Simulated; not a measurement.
# Ti2C2N6, LDA with on-site exact exchange: a self-consistent calculation at fixed positions

Program: an electronic-structure code (development build), plane waves with its own PAW datasets. The cell is a known structure type with other elements put in, at an estimated volume. It was generated, and needn't be a real material.

## Input

Lengths are in Å, energies in eV and positions fractional. Keys for the starting density, mixing and convergence are left out.

```yaml
crystal:
  lattice:
    - [4.60128919, 0.0, 0.0]
    - [-2.3006441, 3.98483576, 0.0]
    - [-2.3006441, 1.32827859, 4.96991809]
  atoms:
    - { symbol: Ti, position: [0.0, 0.0, 0.0] }
    - { symbol: Ti, position: [0.5, 0.5, 0.5] }
    - { symbol: C, position: [0.25, 0.75, 0.75] }
    - { symbol: C, position: [0.75, 0.25, 0.25] }
    - { symbol: "N", position: [0.5278, 0.75, 0.75] }
    - { symbol: "N", position: [0.25, 0.0278, 0.75] }
    - { symbol: "N", position: [0.9722, 0.4722, 0.75] }
    - { symbol: "N", position: [0.4722, 0.25, 0.25] }
    - { symbol: "N", position: [0.75, 0.9722, 0.25] }
    - { symbol: "N", position: [0.0278, 0.5278, 0.25] }
kpoints:
  mp_grid: { grid: [5, 5, 4], shift: [0.0, 0.0, 0.0] }
magnetization:
  spin_polarized: true
scf:
  occupations: { method: fermi_dirac }
hamiltonian:
  pseudopotentials: { kind: paw }
  xc: lda
  hubbard:
    projectors: all-electron-ortho-atomic
    sites: [{ species: Ti, l: d, exx: { coeff: 0.2 } }]
basis:
  ecutwfc: 420
```

## Result

- Free energy: -7627.9482 eV per cell, -762.7948 eV per atom (its zero depends on the PAW datasets)
- Energy extrapolated to zero smearing: -7627.8753 eV per cell
- Valence electrons: 62
- k-points at the start of the run: 33
- Spin: collinear, with every site's spin moment under 0.01 μB

Electrons near each atom are the smooth valence density's integral over a sphere (radii in Å: Ti 1.40, C 1.06, N 1.02). The spheres may overlap, only waves up to 11 Å⁻¹ are summed, and the values aren't ionic charges.

| Atom | Electrons |
|---|---|
| Ti 1 | 11.30 |
| Ti 2 | 11.30 |
| C 3 | 5.90 |
| C 4 | 5.90 |
| N 5 | 5.31 |
| N 6 | 5.31 |
| N 7 | 5.31 |
| N 8 | 5.31 |
| N 9 | 5.31 |
| N 10 | 5.31 |

Long-wave Fourier components of the smooth valence density, as its integral over the cell times exp(-iG·r), in electrons:

| h k l | d, Å | Re | Im |
|---|---|---|---|
| 1 0 -1 | 3.514 | 6.08 | 0.00 |
| 1 -1 0 | 3.514 | 6.08 | 0.00 |
| 0 1 1 | 3.514 | 6.08 | 0.00 |
| 1 0 1 | 2.722 | 20.9 | 0.00 |
| 0 1 -1 | 2.722 | 20.9 | 0.00 |
| 1 -1 -2 | 2.722 | 20.9 | 0.00 |
| 0 0 2 | 2.485 | -8.59 | 0.00 |
| 2 -1 -1 | 2.301 | 7.57 | 0.00 |
| 1 1 0 | 2.301 | 7.57 | 0.00 |
| 1 -2 -1 | 2.301 | 7.57 | 0.00 |
| 1 1 1 | 2.088 | 10.6 | 0.00 |
| 2 -1 0 | 2.088 | -10.6 | 0.00 |
| 2 -1 -2 | 2.088 | 10.6 | 0.00 |
| 1 1 -1 | 2.088 | -10.6 | 0.00 |

This state isn't known to be the ground state.
